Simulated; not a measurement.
# Y2B4C4, r2SCAN: a self-consistent calculation at fixed positions

Program: an electronic-structure code (development build), plane waves with its own PAW datasets. The cell is a known structure type with other elements put in, then strained and with its atoms displaced. It was generated, and needn't be a real material.

## Input

Lengths are in Å, energies in eV and positions fractional. Keys for the starting density, mixing and convergence are left out.

```yaml
crystal:
  lattice:
    - [5.441135, -0.000587, -0.00264]
    - [-0.000587, 5.437538, 0.004142]
    - [-0.001748, 0.002742, 3.616718]
  atoms:
    - { symbol: "Y", position: [0.989422, 0.002906, 0.995182] }
    - { symbol: "Y", position: [0.528199, 0.494986, 0.985636] }
    - { symbol: B, position: [0.35609, 0.870172, 0.500401] }
    - { symbol: B, position: [0.140041, 0.359224, 0.468603] }
    - { symbol: B, position: [0.641001, 0.132098, 0.526502] }
    - { symbol: B, position: [0.834816, 0.615991, 0.517685] }
    - { symbol: C, position: [0.147192, 0.648748, 0.497142] }
    - { symbol: C, position: [0.31925, 0.15408, 0.540001] }
    - { symbol: C, position: [0.843412, 0.334897, 0.525402] }
    - { symbol: C, position: [0.674547, 0.847502, 0.490341] }
kpoints:
  mp_grid: { grid: [4, 4, 5], shift: [0.0, 0.0, 0.5] }
magnetization:
  spin_polarized: false
scf:
  occupations: { method: fermi_dirac }
  lower_state_search: "off"
hamiltonian:
  pseudopotentials: { kind: paw }
  xc: r2scan
basis:
  ecutwfc: 500
```

## Result

- Free energy: -9356.1862 eV per cell, -935.6186 eV per atom (its zero depends on the PAW datasets)
- Energy extrapolated to zero smearing: -9356.1555 eV per cell
- Valence electrons: 50
- k-points at the start of the run: 42
- Spin: not polarised

Electrons near each atom are the smooth valence density's integral over a sphere (radii in Å: Y 1.40, B 1.15, C 1.06). The spheres may overlap, only waves up to 11 Å⁻¹ are summed, and the values aren't ionic charges.

| Atom | Electrons |
|---|---|
| Y 1 | 8.93 |
| Y 2 | 8.93 |
| B 3 | 3.46 |
| B 4 | 3.81 |
| B 5 | 3.64 |
| B 6 | 3.81 |
| C 7 | 4.11 |
| C 8 | 4.27 |
| C 9 | 4.36 |
| C 10 | 4.26 |

Long-wave Fourier components of the smooth valence density, as the integral over the cell of the density times exp(-iG·r), in electrons:

| h k l | d, Å | Re | Im |
|---|---|---|---|
| 1 0 0 | 5.441 | 0.86 | 2.27 |
| 0 1 0 | 5.438 | 0.09 | -0.89 |
| 1 -1 0 | 3.847 | 7.16 | -0.70 |
| 1 1 0 | 3.846 | 6.47 | -1.11 |
| 0 0 1 | 3.617 | -5.38 | 1.90 |
| 0 1 1 | 3.014 | 0.89 | -0.07 |
| 1 0 -1 | 3.013 | -0.18 | 1.62 |
| 1 0 1 | 3.011 | -0.77 | 0.51 |
| 0 1 -1 | 3.009 | -0.87 | -0.01 |
| 2 0 0 | 2.721 | 3.30 | -1.34 |
| 0 2 0 | 2.719 | 5.58 | -0.09 |
| 1 -1 -1 | 2.637 | 11.7 | -0.92 |
| 1 1 1 | 2.635 | 13.6 | 0.26 |
| 1 1 -1 | 2.634 | 12.8 | -0.56 |

This state isn't known to be the ground state.
